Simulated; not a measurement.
# Re2, r2SCAN: a self-consistent calculation at fixed positions

Program: an electronic-structure code (development build), plane waves with its own PAW datasets. The cell matches entry 2104028 of the Crystallography Open Database, at 0.983 times its volume per atom.

## Input

Lengths are in Å, energies in eV and positions fractional. Keys for the starting density, mixing and convergence are left out.

```yaml
crystal:
  lattice:
    - [2.587929, 0.0, 0.0]
    - [-1.293965, 2.241215, 0.0]
    - [0.0, 0.0, 4.138062]
  atoms:
    - { symbol: Re, position: [0.33333, 0.66667, 0.25] }
    - { symbol: Re, position: [0.66666, 0.33333, 0.75] }
kpoints:
  mp_grid: { grid: [8, 8, 4], shift: [0.0, 0.0, 0.0] }
magnetization:
  spin_polarized: false
scf:
  occupations: { method: methfessel_paxton, width: 0.0196 }
  lower_state_search: "off"
hamiltonian:
  pseudopotentials: { kind: paw }
  xc: r2scan
basis:
  ecutwfc: 500
```

## Result

- Free energy: -21759.8755 eV per cell, -10879.9377 eV per atom (its zero depends on the PAW datasets)
- Energy extrapolated to zero smearing: -21759.8754 eV per cell
- Valence electrons: 30
- k-points at the start of the run: 30
- Spin: not polarised

Electrons near each atom are the smooth valence density's integral over a sphere (radii in Å: Re 1.40). The spheres may overlap, only waves up to 11 Å⁻¹ are summed, and the values aren't ionic charges.

| Atom | Electrons |
|---|---|
| Re 1 | 14.88 |
| Re 2 | 14.88 |

Long-wave Fourier components of the smooth valence density, as its integral over the cell times exp(-iG·r), in electrons:

| h k l | d, Å | Re | Im |
|---|---|---|---|
| 0 1 0 | 2.241 | -5.60 | 0.00 |
| 1 0 0 | 2.241 | -5.60 | 0.00 |
| 1 -1 0 | 2.241 | -5.60 | 0.00 |
| 0 0 2 | 2.069 | -9.70 | 0.00 |
| 0 1 1 | 1.971 | 7.66 | 0.00 |
| 0 1 -1 | 1.971 | -7.66 | 0.00 |
| 1 0 1 | 1.971 | -7.66 | 0.00 |
| 1 0 -1 | 1.971 | 7.66 | 0.00 |
| 1 -1 1 | 1.971 | 7.66 | 0.00 |
| 1 -1 -1 | 1.971 | -7.66 | 0.00 |
| 0 1 2 | 1.520 | 2.35 | 0.00 |
| 0 1 -2 | 1.520 | 2.35 | 0.00 |
| 1 0 2 | 1.520 | 2.35 | 0.00 |
| 1 0 -2 | 1.520 | 2.35 | 0.00 |

This state isn't known to be the ground state.
